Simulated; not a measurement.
# SrGe2Cd2, a composed functional: a self-consistent calculation at fixed positions

Program: an electronic-structure code (development build), plane waves with its own PAW datasets. The cell is strained, with displaced atoms. It was generated, and needn't be a real material.

## Input

Lengths are in Å, energies in eV and positions fractional. Keys for the starting density, mixing and convergence are left out.

```yaml
crystal:
  lattice:
    - [0.082503, 4.755531, -0.113482]
    - [4.689544, 0.082503, 0.066905]
    - [2.300705, 2.563732, -5.863819]
  atoms:
    - { symbol: Sr, position: [0.017242, 0.029465, 0.008478] }
    - { symbol: Ge, position: [0.391782, 0.405928, 0.219636] }
    - { symbol: Ge, position: [0.591324, 0.616021, 0.801049] }
    - { symbol: Cd, position: [0.75327, 0.250206, 0.50581] }
    - { symbol: Cd, position: [0.247114, 0.761362, 0.472647] }
kpoints:
  mp_grid: { grid: [3, 3, 2], shift: [0, 0, 0] }
magnetization:
  spin_polarized: false
scf:
  occupations: { method: methfessel_paxton, width: 0.0179 }
hamiltonian:
  pseudopotentials: { kind: paw }
  xc:
    exchange: pbe
    correlation: pbe
    exx: { coeff: 0.183, omega: 0.232 }
basis:
  ecutwfc: 420
```

## Result

The hybrid ran on the mesh above. Its free energy and density were then corrected to a 4×4×3 mesh, by adding the change that a PBE run showed between the two meshes.

- Free energy: -28652.8546 eV per cell, -5730.5709 eV per atom (its zero depends on the PAW datasets)
- Valence electrons: 78
- k-points at the start of the run: 10
- Spin: not polarised

Electrons near each atom are the smooth valence density's integral over a sphere (radii in Å: Sr 1.40, Ge 1.40, Cd 1.40). The spheres may overlap, only waves up to 11 Å⁻¹ are summed, and the values aren't ionic charges.

| Atom | Electrons |
|---|---|
| Sr 1 | 7.96 |
| Ge 2 | 12.93 |
| Ge 3 | 12.85 |
| Cd 4 | 18.68 |
| Cd 5 | 18.72 |

Long-wave Fourier components of the smooth valence density, as its integral over the cell times exp(-iG·r), in electrons:

| h k l | d, Å | Re | Im |
|---|---|---|---|
| 0 0 1 | 5.833 | -21.2 | -3.18 |
| 1 0 1 | 4.476 | -15.5 | -1.14 |
| 0 1 0 | 4.394 | -10.7 | 0.01 |
| 1 0 0 | 4.325 | -11.6 | -1.69 |
| 0 1 1 | 4.304 | -9.59 | 0.97 |
| 1 1 1 | 3.397 | -3.47 | -4.33 |
| 1 -1 0 | 3.277 | -3.37 | 1.85 |
| 1 0 2 | 3.084 | 19.0 | -0.82 |
| 0 1 -1 | 3.038 | 8.60 | -0.25 |
| 1 1 2 | 2.953 | 34.4 | 0.17 |
| 0 1 2 | 2.949 | 7.07 | -3.22 |
| 1 0 -1 | 2.938 | 13.6 | 0.40 |
| 1 -1 1 | 2.927 | 34.7 | 3.02 |
| 1 1 0 | 2.919 | 36.0 | -2.34 |

This state isn't known to be the ground state.
